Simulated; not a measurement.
# Ru4Sb12, a composed functional: a self-consistent calculation at fixed positions

Program: an electronic-structure code (development build), plane waves with its own PAW datasets. The cell is a known structure type with other elements put in, at an estimated volume. It was generated, and needn't be a real material.

## Input

Lengths are in Å, energies in eV and positions fractional. Keys for the starting density, mixing and convergence are left out.

```yaml
crystal:
  lattice:
    - [-4.643932, 4.643932, 4.643932]
    - [4.643932, -4.643932, 4.643932]
    - [4.643932, 4.643932, -4.643932]
  atoms:
    - { symbol: Ru, position: [0.5, 0.5, 0.5] }
    - { symbol: Ru, position: [0.0, 0.0, 0.5] }
    - { symbol: Ru, position: [0.5, 0.0, 0.0] }
    - { symbol: Ru, position: [0.0, 0.5, 0.0] }
    - { symbol: Sb, position: [0.4937, 0.1517, 0.342] }
    - { symbol: Sb, position: [0.8097, 0.1517, 0.658] }
    - { symbol: Sb, position: [0.5063, 0.8483, 0.658] }
    - { symbol: Sb, position: [0.1903, 0.8483, 0.342] }
    - { symbol: Sb, position: [0.342, 0.4937, 0.1517] }
    - { symbol: Sb, position: [0.658, 0.8097, 0.1517] }
    - { symbol: Sb, position: [0.658, 0.5063, 0.8483] }
    - { symbol: Sb, position: [0.342, 0.1903, 0.8483] }
    - { symbol: Sb, position: [0.1517, 0.342, 0.4937] }
    - { symbol: Sb, position: [0.1517, 0.658, 0.8097] }
    - { symbol: Sb, position: [0.8483, 0.658, 0.5063] }
    - { symbol: Sb, position: [0.8483, 0.342, 0.1903] }
kpoints:
  mp_grid: { grid: [3, 3, 3], shift: [0.0, 0.0, 0.0] }
magnetization:
  spin_polarized: false
scf:
  occupations: { method: fermi_dirac }
  lower_state_search: "off"
hamiltonian:
  pseudopotentials: { kind: paw }
  xc: { exchange: rpbe, correlation: pbe }
basis:
  ecutwfc: 420
```

## Result

- Free energy: -101463.4629 eV per cell, -6341.4664 eV per atom (its zero depends on the PAW datasets)
- Energy extrapolated to zero smearing: -101463.2132 eV per cell
- Valence electrons: 244
- k-points at the start of the run: 4
- Spin: not polarised

Electrons near each atom are the smooth valence density's integral over a sphere (radii in Å: Ru 1.40, Sb 1.40). The spheres may overlap, only waves up to 11 Å⁻¹ are summed, and the values aren't ionic charges.

| Atom | Electrons |
|---|---|
| Ru 1 | 15.35 |
| Ru 2 | 15.35 |
| Ru 3 | 15.35 |
| Ru 4 | 15.35 |
| Sb 5 | 13.16 |
| Sb 6 | 13.16 |
| Sb 7 | 13.16 |
| Sb 8 | 13.16 |
| Sb 9 | 13.16 |
| Sb 10 | 13.16 |
| Sb 11 | 13.16 |
| Sb 12 | 13.16 |
| Sb 13 | 13.16 |
| Sb 14 | 13.16 |
| Sb 15 | 13.16 |
| Sb 16 | 13.16 |

Long-wave Fourier components of the smooth valence density, as its integral over the cell times exp(-iG·r), in electrons:

| h k l | d, Å | Re | Im |
|---|---|---|---|
| 0 0 1 | 6.567 | -14.9 | 0.00 |
| 0 1 0 | 6.567 | -14.9 | 0.00 |
| 0 1 -1 | 6.567 | -14.9 | 0.00 |
| 1 0 0 | 6.567 | -14.9 | 0.00 |
| 1 0 -1 | 6.567 | -14.9 | 0.00 |
| 1 -1 0 | 6.567 | -14.9 | 0.00 |
| 1 1 -1 | 4.644 | -39.1 | 0.00 |
| 1 -1 1 | 4.644 | -39.1 | 0.00 |
| 1 -1 -1 | 4.644 | -39.1 | 0.00 |
| 0 1 1 | 3.792 | -15.5 | 0.00 |
| 0 1 -2 | 3.792 | -15.5 | 0.00 |
| 0 2 -1 | 3.792 | -15.5 | 0.00 |
| 1 0 1 | 3.792 | -15.5 | 0.00 |
| 1 0 -2 | 3.792 | -15.5 | 0.00 |

This state isn't known to be the ground state.
